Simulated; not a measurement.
# Mn2Br6Rb2, PBE: a self-consistent calculation at fixed positions

Program: an electronic-structure code (development build), plane waves with its own PAW datasets. The cell is disordered. It was generated, and needn't be a real material.

## Input

Lengths are in Å, energies in eV and positions fractional. Keys for the starting density, mixing and convergence are left out.

```yaml
crystal:
  lattice:
    - [7.843143, -0.375665, 0.684508]
    - [-0.3842, 5.480186, 0.4963]
    - [0.476663, 0.641869, 8.459725]
  atoms:
    - { symbol: Mn, position: [0.039634, 0.711856, 0.634286] }
    - { symbol: Mn, position: [0.493623, 0.89609, 0.152869] }
    - { symbol: Br, position: [0.568437, 0.126997, 0.794618] }
    - { symbol: Br, position: [0.232606, 0.26703, 0.039849] }
    - { symbol: Br, position: [0.651311, 0.715, 0.55465] }
    - { symbol: Br, position: [0.868955, 0.178832, 0.543306] }
    - { symbol: Br, position: [0.700282, 0.658045, 0.89261] }
    - { symbol: Br, position: [0.885786, 0.22857, 0.94495] }
    - { symbol: Rb, position: [0.331072, 0.29583, 0.439803] }
    - { symbol: Rb, position: [0.963841, 0.684335, 0.206419] }
kpoints:
  mp_grid: { grid: [3, 4, 2], shift: [0.0, 0.0, 0.0] }
magnetization:
  spin_polarized: false
scf:
  occupations: { method: fermi_dirac }
  lower_state_search: "off"
hamiltonian:
  pseudopotentials: { kind: paw }
  xc: pbe
basis:
  ecutwfc: 420
```

## Result

- Free energy: -31024.5203 eV per cell, -3102.4520 eV per atom (its zero depends on the PAW datasets)
- Energy extrapolated to zero smearing: -31023.9433 eV per cell
- Valence electrons: 90
- k-points at the start of the run: 14
- Spin: not polarised

Electrons near each atom are the smooth valence density's integral over a sphere (radii in Å: Mn 1.40, Br 1.40, Rb 1.40). The spheres may overlap, only waves up to 11 Å⁻¹ are summed, and the values aren't ionic charges.

| Atom | Electrons |
|---|---|
| Mn 1 | 13.66 |
| Mn 2 | 13.66 |
| Br 3 | 5.94 |
| Br 4 | 5.95 |
| Br 5 | 5.98 |
| Br 6 | 5.96 |
| Br 7 | 5.93 |
| Br 8 | 5.95 |
| Rb 9 | 7.45 |
| Rb 10 | 7.45 |

Long-wave Fourier components of the smooth valence density, as its integral over the cell times exp(-iG·r), in electrons:

| h k l | d, Å | Re | Im |
|---|---|---|---|
| 0 0 1 | 8.280 | 0.24 | 2.83 |
| 1 0 0 | 7.735 | 1.76 | 6.94 |
| 1 0 1 | 6.163 | -19.8 | 12.8 |
| 0 1 0 | 5.395 | 4.77 | 10.6 |
| 1 0 -1 | 5.251 | -0.92 | -7.90 |
| 0 1 1 | 4.942 | 8.04 | -9.32 |
| 1 -1 0 | 4.733 | -6.12 | -2.70 |
| 1 -1 -1 | 4.218 | -12.9 | 7.61 |
| 0 1 -1 | 4.191 | 5.42 | 1.37 |
| 1 1 0 | 4.170 | -20.8 | 6.05 |
| 0 0 2 | 4.140 | 5.73 | -20.0 |
| 1 1 1 | 4.113 | -16.4 | -3.09 |
| 1 -1 1 | 4.008 | 1.88 | 8.65 |
| 1 0 2 | 3.919 | -1.68 | -7.10 |

This state isn't known to be the ground state.
